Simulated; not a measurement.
# NiMn3N, PBE +U: a self-consistent calculation at fixed positions

Program: an electronic-structure code (development build), plane waves with its own PAW datasets. The cell is strained, with displaced atoms. It was generated, and needn't be a real material.

## Input

Lengths are in Å, energies in eV and positions fractional. Keys for the starting density, mixing and convergence are left out.

```yaml
crystal:
  lattice:
    - [3.888951, 0.024451, -0.046768]
    - [0.024451, 3.895187, 0.023143]
    - [-0.046768, 0.023143, 4.021404]
  atoms:
    - { symbol: Ni, position: [0.982914, 0.001534, 0.986363], spin: 2.0 }
    - { symbol: Mn, position: [0.032817, 0.480013, 0.477042], spin: 4.5 }
    - { symbol: Mn, position: [0.477827, 0.05993, 0.511367], spin: 4.5 }
    - { symbol: Mn, position: [0.502362, 0.523288, 0.991791], spin: 4.5 }
    - { symbol: "N", position: [0.487688, 0.481565, 0.489583] }
kpoints:
  mp_grid: { grid: [5, 5, 5], shift: [0.0, 0.5, 0.0] }
magnetization:
  spin_polarized: true
scf:
  occupations: { method: methfessel_paxton, width: 0.1296 }
hamiltonian:
  pseudopotentials: { kind: paw }
  xc: pbe
  hubbard:
    projectors: all-electron-ortho-atomic
    sites:
      - { species: Mn, l: d, u_eff: 5.18 }
      - { species: Ni, l: d, u_eff: 3.76 }
      - { species: "N", l: p, u_eff: 0.0 }
    v: [{ species: [Mn, "N"], l: [d, p], v: 1.15, r_cut: 1.974 }]
basis:
  ecutwfc: 420
```

## Result

- Free energy: -17910.8501 eV per cell, -3582.1700 eV per atom (its zero depends on the PAW datasets)
- Energy extrapolated to zero smearing: -17910.8499 eV per cell
- Valence electrons: 68
- k-points at the start of the run: 63
- Spin: collinear
- Total spin moment of the cell: about 4.3 μB

Electrons near each atom are the smooth valence density's integral over a sphere (radii in Å: Ni 1.38, Mn 1.40, N 1.02). The spheres may overlap, only waves up to 11 Å⁻¹ are summed, and the values aren't ionic charges. The spin moments are the program's own, from other spheres that don't overlap.

| Atom | Electrons | Spin moment, μB |
|---|---|---|
| Ni 1 | 17.66 | 0.15 |
| Mn 2 | 14.97 | -3.22 |
| Mn 3 | 15.26 | 2.97 |
| Mn 4 | 14.54 | 3.73 |
| N 5 | 5.48 | -0.04 |

Long-wave Fourier components of the smooth valence density, as the integral over the cell of the density times exp(-iG·r), in electrons:

| h k l | d, Å | Re | Im |
|---|---|---|---|
| 0 0 1 | 4.020 | -0.54 | 0.81 |
| 0 1 0 | 3.895 | -1.09 | -4.75 |
| 1 0 0 | 3.888 | -0.71 | -2.58 |
| 1 0 -1 | 2.829 | 7.05 | 6.53 |
| 0 1 1 | 2.814 | 7.20 | 9.56 |
| 0 1 -1 | 2.781 | 7.17 | 3.67 |
| 1 1 0 | 2.769 | 6.57 | 3.49 |
| 1 0 1 | 2.762 | 6.28 | 3.93 |
| 1 -1 0 | 2.734 | 8.12 | 1.03 |
| 1 1 -1 | 2.290 | 34.0 | -5.32 |
| 1 -1 -1 | 2.288 | 32.1 | 2.14 |
| 1 1 1 | 2.272 | 33.8 | -1.54 |
| 1 -1 1 | 2.235 | 32.5 | 5.79 |
| 0 0 2 | 2.010 | 34.9 | 3.95 |

This state isn't known to be the ground state.
